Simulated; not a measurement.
# Rb2Al2F8, r2SCAN: a self-consistent calculation at fixed positions

Program: an electronic-structure code (development build), plane waves with its own PAW datasets. The cell is strained, with displaced atoms. It was generated, and needn't be a real material.

## Input

Lengths are in Å, energies in eV and positions fractional. Keys for the starting density, mixing and convergence are left out.

```yaml
crystal:
  lattice:
    - [4.947376, -0.0502, 0.015525]
    - [-0.0502, 4.985703, -0.061812]
    - [0.019037, -0.075795, 6.473993]
  atoms:
    - { symbol: Rb, position: [0.99773, 0.512041, 0.494235] }
    - { symbol: Rb, position: [0.519567, 0.997355, 0.48888] }
    - { symbol: Al, position: [0.999214, 0.009485, 0.005941] }
    - { symbol: Al, position: [0.504036, 0.508795, 0.003993] }
    - { symbol: F, position: [0.29419, 0.231224, 0.003083] }
    - { symbol: F, position: [0.764169, 0.278391, 0.987681] }
    - { symbol: F, position: [0.72365, 0.798933, 0.998154] }
    - { symbol: F, position: [0.21111, 0.707141, 0.996968] }
    - { symbol: F, position: [0.000919, 0.999937, 0.289797] }
    - { symbol: F, position: [0.507338, 0.495161, 0.730214] }
    - { symbol: F, position: [0.000187, 0.995015, 0.730145] }
    - { symbol: F, position: [0.502043, 0.512754, 0.27059] }
kpoints:
  mp_grid: { grid: [4, 4, 3], shift: [0.5, 0.5, 0.5] }
magnetization:
  spin_polarized: false
scf:
  occupations: { method: fermi_dirac }
  lower_state_search: "off"
hamiltonian:
  pseudopotentials: { kind: paw }
  xc: r2scan
basis:
  ecutwfc: 500
```

## Result

- Free energy: -14134.7885 eV per cell, -1177.8990 eV per atom (its zero depends on the PAW datasets)
- Energy extrapolated to zero smearing: -14134.7885 eV per cell
- Valence electrons: 80
- k-points at the start of the run: 24
- Spin: not polarised

Electrons near each atom are the smooth valence density's integral over a sphere (radii in Å: Rb 1.40, Al 1.40, F 0.96). The spheres may overlap, only waves up to 11 Å⁻¹ are summed, and the values aren't ionic charges.

| Atom | Electrons |
|---|---|
| Rb 1 | 7.48 |
| Rb 2 | 7.48 |
| Al 3 | 4.86 |
| Al 4 | 5.70 |
| F 5 | 6.89 |
| F 6 | 6.89 |
| F 7 | 6.90 |
| F 8 | 6.86 |
| F 9 | 6.79 |
| F 10 | 6.81 |
| F 11 | 6.80 |
| F 12 | 6.83 |

Long-wave Fourier components of the smooth valence density, as its integral over the cell times exp(-iG·r), in electrons:

| h k l | d, Å | Re | Im |
|---|---|---|---|
| 0 0 1 | 6.473 | 11.8 | -0.07 |
| 0 1 0 | 4.984 | -0.14 | 0.74 |
| 1 0 0 | 4.947 | -0.66 | 1.58 |
| 0 1 -1 | 3.995 | -1.60 | -0.76 |
| 1 0 1 | 3.941 | -2.20 | -0.06 |
| 1 0 -1 | 3.919 | -0.74 | -0.90 |
| 0 1 1 | 3.904 | -0.22 | -1.10 |
| 1 -1 0 | 3.547 | 14.2 | 0.06 |
| 1 1 0 | 3.476 | 14.4 | 3.38 |
| 0 0 2 | 3.236 | 11.1 | 3.31 |
| 1 -1 1 | 3.139 | 6.05 | -0.10 |
| 1 -1 -1 | 3.083 | 3.94 | -0.10 |
| 1 1 -1 | 3.079 | 5.62 | 1.12 |
| 1 1 1 | 3.046 | 4.47 | 3.44 |

This state isn't known to be the ground state.
